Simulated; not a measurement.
# BaAlGeH, PBE: a self-consistent calculation at fixed positions

Program: an electronic-structure code (development build), plane waves with its own PAW datasets. The cell is strained, with displaced atoms. It was generated, and needn't be a real material.

## Input

Lengths are in Å, energies in eV and positions fractional. Keys for the starting density, mixing and convergence are left out.

```yaml
crystal:
  lattice:
    - [2.168674, 3.70414, -0.015114]
    - [-2.300278, 3.780122, -0.021846]
    - [0.008081, -0.025618, 5.147235]
  atoms:
    - { symbol: Ba, position: [0.062787, 0.002484, 0.05011] }
    - { symbol: Al, position: [0.659658, 0.655981, 0.550583] }
    - { symbol: Ge, position: [0.268398, 0.386333, 0.442321] }
    - { symbol: H, position: [0.640821, 0.645866, 0.83991] }
kpoints:
  mp_grid: { grid: [5, 5, 4], shift: [0.5, 0.0, 0.5] }
magnetization:
  spin_polarized: false
scf:
  occupations: { method: fermi_dirac }
  lower_state_search: "off"
hamiltonian:
  pseudopotentials: { kind: paw }
  xc: pbe
basis:
  ecutwfc: 420
```

## Result

- Free energy: -10799.1665 eV per cell, -2699.7916 eV per atom (its zero depends on the PAW datasets)
- Energy extrapolated to zero smearing: -10799.1656 eV per cell
- Valence electrons: 28
- k-points at the start of the run: 50
- Spin: not polarised

Electrons near each atom are the smooth valence density's integral over a sphere (radii in Å: Ba 1.40, Al 1.40, Ge 1.40, H 0.66). The spheres may overlap, only waves up to 11 Å⁻¹ are summed, and the values aren't ionic charges.

| Atom | Electrons |
|---|---|
| Ba 1 | 7.42 |
| Al 2 | 2.37 |
| Ge 3 | 13.08 |
| H 4 | 0.75 |

Long-wave Fourier components of the smooth valence density, as its integral over the cell times exp(-iG·r), in electrons:

| h k l | d, Å | Re | Im |
|---|---|---|---|
| 0 0 1 | 5.147 | -6.26 | -5.08 |
| 0 1 0 | 3.895 | -4.52 | -5.78 |
| 1 0 0 | 3.778 | 2.13 | -11.3 |
| 1 1 0 | 3.740 | -2.37 | 5.38 |
| 0 1 -1 | 3.117 | 13.6 | 4.85 |
| 0 1 1 | 3.095 | 7.41 | 6.90 |
| 1 0 -1 | 3.050 | 8.71 | 8.82 |
| 1 0 1 | 3.042 | -0.40 | 6.61 |
| 1 1 -1 | 3.040 | 5.05 | -9.57 |
| 1 1 1 | 3.012 | 11.5 | -7.97 |
| 0 0 2 | 2.574 | 8.30 | 4.91 |
| 1 -1 0 | 2.233 | 7.88 | 4.77 |
| 1 2 0 | 2.210 | 9.49 | -2.36 |
| 0 1 -2 | 2.155 | -5.91 | 0.99 |

This state isn't known to be the ground state.
